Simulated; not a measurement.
# Rb3F6Tl, r2SCAN: a self-consistent calculation at fixed positions

Program: an electronic-structure code (development build), plane waves with its own PAW datasets. The cell is disordered. It was generated, and needn't be a real material.

## Input

Lengths are in Å, energies in eV and positions fractional. Keys for the starting density, mixing and convergence are left out.

```yaml
crystal:
  lattice:
    - [6.825059, -0.464313, -0.683751]
    - [-1.667401, 5.905885, -0.322901]
    - [0.18511, 0.354018, 5.323691]
  atoms:
    - { symbol: Rb, position: [0.948789, 0.663786, 0.700681] }
    - { symbol: F, position: [0.056812, 0.318316, 0.009041] }
    - { symbol: F, position: [0.391405, 0.203857, 0.719777] }
    - { symbol: Rb, position: [0.666979, 0.068323, 0.458761] }
    - { symbol: Rb, position: [0.454577, 0.626222, 0.947289] }
    - { symbol: F, position: [0.122445, 0.120957, 0.69957] }
    - { symbol: F, position: [0.248561, 0.157872, 0.991409] }
    - { symbol: F, position: [0.270635, 0.059729, 0.293219] }
    - { symbol: F, position: [0.917852, 0.438828, 0.2064] }
    - { symbol: Tl, position: [0.203336, 0.385503, 0.413088] }
kpoints:
  mp_grid: { grid: [3, 3, 4], shift: [0.5, 0.0, 0.0] }
magnetization:
  spin_polarized: false
scf:
  occupations: { method: gaussian, width: 0.0157 }
  lower_state_search: "off"
hamiltonian:
  pseudopotentials: { kind: paw }
  xc: r2scan
basis:
  ecutwfc: 500
```

## Result

- Free energy: -26142.9368 eV per cell, -2614.2937 eV per atom (its zero depends on the PAW datasets)
- Energy extrapolated to zero smearing: -26142.9363 eV per cell
- Valence electrons: 82
- k-points at the start of the run: 19
- Spin: not polarised

Electrons near each atom are the smooth valence density's integral over a sphere (radii in Å: Rb 1.40, F 0.96, Tl 1.40). The spheres may overlap, only waves up to 11 Å⁻¹ are summed, and the values aren't ionic charges.

| Atom | Electrons |
|---|---|
| Rb 1 | 7.47 |
| F 2 | 6.71 |
| F 3 | 6.73 |
| Rb 4 | 7.46 |
| Rb 5 | 7.48 |
| F 6 | 6.76 |
| F 7 | 6.62 |
| F 8 | 6.65 |
| F 9 | 6.71 |
| Tl 10 | 11.36 |

Long-wave Fourier components of the smooth valence density, as its integral over the cell times exp(-iG·r), in electrons:

| h k l | d, Å | Re | Im |
|---|---|---|---|
| 1 0 0 | 6.475 | 10.5 | -25.5 |
| 0 1 0 | 5.802 | -2.76 | -26.6 |
| 0 0 1 | 5.324 | -1.33 | 1.46 |
| 1 -1 0 | 5.270 | 9.42 | 2.13 |
| 1 0 -1 | 4.268 | 0.10 | -0.50 |
| 1 0 1 | 3.973 | 1.79 | -5.53 |
| 0 1 -1 | 3.967 | -2.21 | -3.47 |
| 0 1 1 | 3.880 | -9.67 | 5.56 |
| 1 -1 -1 | 3.821 | -3.75 | -10.3 |
| 1 1 0 | 3.750 | -27.4 | -9.40 |
| 1 -1 1 | 3.675 | 11.6 | 13.4 |
| 2 -1 0 | 3.333 | -5.92 | -19.6 |
| 2 0 0 | 3.237 | -3.22 | -0.13 |
| 1 1 -1 | 3.151 | 8.10 | -19.4 |

This state isn't known to be the ground state.
